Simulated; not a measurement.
# ZnCa, a composed functional: a self-consistent calculation at fixed positions

Program: an electronic-structure code (development build), plane waves with its own PAW datasets. The cell is a known structure type with other elements put in, at an estimated volume. It was generated, and needn't be a real material.

## Input

Lengths are in Å, energies in eV and positions fractional. Keys for the starting density, mixing and convergence are left out.

```yaml
crystal:
  lattice:
    - [1.773009, 3.070937, 0.0]
    - [-1.773009, 3.070937, 0.0]
    - [0.0, 0.0, 3.472398]
  atoms:
    - { symbol: Zn, position: [0.0, 0.0, 0.0] }
    - { symbol: Ca, position: [0.3333, 0.3334, 0.5] }
kpoints:
  mp_grid: { grid: [4, 4, 3], shift: [0, 0, 0] }
magnetization:
  spin_polarized: false
scf:
  occupations: { method: fermi_dirac }
hamiltonian:
  pseudopotentials: { kind: paw }
  xc:
    exchange: pbe
    correlation: pbe
    exx: { coeff: 0.105, omega: 0.141 }
basis:
  ecutwfc: 420
```

## Result

The hybrid ran on the mesh above. Its free energy and density were then corrected to a 6×6×5 mesh, by adding the change that a PBE run showed between the two meshes.

- Free energy: -5135.0059 eV per cell, -2567.5030 eV per atom (its zero depends on the PAW datasets)
- Valence electrons: 22
- k-points at the start of the run: 14
- Spin: not polarised

Electrons near each atom are the smooth valence density's integral over a sphere (radii in Å: Zn 1.40, Ca 1.40). The spheres may overlap, only waves up to 11 Å⁻¹ are summed, and the values aren't ionic charges.

| Atom | Electrons |
|---|---|
| Zn 1 | 11.49 |
| Ca 2 | 8.78 |

Long-wave Fourier components of the smooth valence density, as its integral over the cell times exp(-iG·r), in electrons:

| h k l | d, Å | Re | Im |
|---|---|---|---|
| 0 0 1 | 3.472 | 2.80 | 0.00 |
| 0 1 0 | 3.071 | 5.73 | -4.93 |
| 1 0 0 | 3.071 | 5.73 | -4.94 |
| 1 1 0 | 3.071 | 5.73 | 4.94 |
| 0 1 1 | 2.300 | 9.19 | 3.81 |
| 0 1 -1 | 2.300 | 9.19 | 3.81 |
| 1 0 1 | 2.300 | 9.19 | 3.81 |
| 1 0 -1 | 2.300 | 9.19 | 3.81 |
| 1 1 1 | 2.300 | 9.19 | -3.81 |
| 1 1 -1 | 2.300 | 9.19 | -3.81 |
| 1 -1 0 | 1.773 | 8.67 | 0.00 |
| 1 2 0 | 1.773 | 8.67 | 0.00 |
| 2 1 0 | 1.773 | 8.67 | 0.00 |
| 0 0 2 | 1.736 | 8.41 | 0.00 |

This state isn't known to be the ground state.
